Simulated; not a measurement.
# Hg4Br4Ni4S4, r2SCAN: a self-consistent calculation at fixed positions

Program: an electronic-structure code (development build), plane waves with its own PAW datasets. The cell is a known structure type with other elements put in, then strained and with its atoms displaced. It was generated, and needn't be a real material.

## Input

Lengths are in Å, energies in eV and positions fractional. Keys for the starting density, mixing and convergence are left out.

```yaml
crystal:
  lattice:
    - [9.155236, -0.269125, -0.010141]
    - [-0.130016, 4.630653, -0.157557]
    - [-0.009908, -0.318629, 9.567859]
  atoms:
    - { symbol: Hg, position: [0.254814, 0.514764, 0.754096] }
    - { symbol: Hg, position: [0.742666, 0.487913, 0.230776] }
    - { symbol: Br, position: [0.225739, 0.980853, 0.98034] }
    - { symbol: Br, position: [0.748106, 0.969728, 0.019042] }
    - { symbol: Br, position: [0.264263, 0.997413, 0.487098] }
    - { symbol: Br, position: [0.763391, 0.97974, 0.532161] }
    - { symbol: Ni, position: [0.088573, 0.017037, 0.210857] }
    - { symbol: Ni, position: [0.440903, 0.96355, 0.199461] }
    - { symbol: Ni, position: [0.559957, 0.004853, 0.806299] }
    - { symbol: Ni, position: [0.927266, 0.020671, 0.79114] }
    - { symbol: S, position: [0.002914, 0.445507, 0.745486] }
    - { symbol: S, position: [0.496346, 0.485621, 0.735439] }
    - { symbol: S, position: [0.51464, 0.464672, 0.253825] }
    - { symbol: S, position: [0.998708, 0.498713, 0.249234] }
    - { symbol: Hg, position: [0.000703, 0.480564, 0.513989] }
    - { symbol: Hg, position: [0.508689, 0.522059, 0.469394] }
kpoints:
  mp_grid: { grid: [2, 4, 2], shift: [0.0, 0.0, 0.0] }
magnetization:
  spin_polarized: false
scf:
  occupations: { method: methfessel_paxton, width: 0.0638 }
  lower_state_search: "off"
hamiltonian:
  pseudopotentials: { kind: paw }
  xc: r2scan
basis:
  ecutwfc: 500
```

## Result

- Free energy: -93484.2283 eV per cell, -5842.7643 eV per atom (its zero depends on the PAW datasets)
- Energy extrapolated to zero smearing: -93484.2288 eV per cell
- Valence electrons: 204
- k-points at the start of the run: 12
- Spin: not polarised

Electrons near each atom are the smooth valence density's integral over a sphere (radii in Å: Hg 1.40, Br 1.40, Ni 1.38, S 1.32). The spheres may overlap, only waves up to 11 Å⁻¹ are summed, and the values aren't ionic charges.

| Atom | Electrons |
|---|---|
| Hg 1 | 18.80 |
| Hg 2 | 18.90 |
| Br 3 | 6.04 |
| Br 4 | 6.06 |
| Br 5 | 6.06 |
| Br 6 | 6.06 |
| Ni 7 | 17.10 |
| Ni 8 | 17.07 |
| Ni 9 | 17.04 |
| Ni 10 | 17.27 |
| S 11 | 5.66 |
| S 12 | 5.45 |
| S 13 | 6.08 |
| S 14 | 5.36 |
| Hg 15 | 18.66 |
| Hg 16 | 18.83 |

Long-wave Fourier components of the smooth valence density, as its integral over the cell times exp(-iG·r), in electrons:

| h k l | d, Å | Re | Im |
|---|---|---|---|
| 0 0 1 | 9.551 | -15.2 | -1.28 |
| 1 0 0 | 9.144 | -2.48 | -0.12 |
| 1 0 -1 | 6.622 | -10.9 | -5.48 |
| 1 0 1 | 6.589 | 6.75 | 7.39 |
| 0 0 2 | 4.776 | -51.5 | -0.56 |
| 0 1 0 | 4.617 | 1.37 | -0.73 |
| 2 0 0 | 4.572 | 37.4 | -4.71 |
| 0 1 -1 | 4.271 | 43.4 | -1.77 |
| 1 0 -2 | 4.242 | 6.95 | 10.4 |
| 1 0 2 | 4.224 | -4.00 | -6.15 |
| 1 -1 0 | 4.220 | -2.96 | 7.89 |
| 2 0 -1 | 4.132 | -12.8 | -2.01 |
| 2 0 1 | 4.116 | -29.9 | -1.89 |
| 0 1 1 | 4.051 | 48.0 | 2.71 |

This state isn't known to be the ground state.
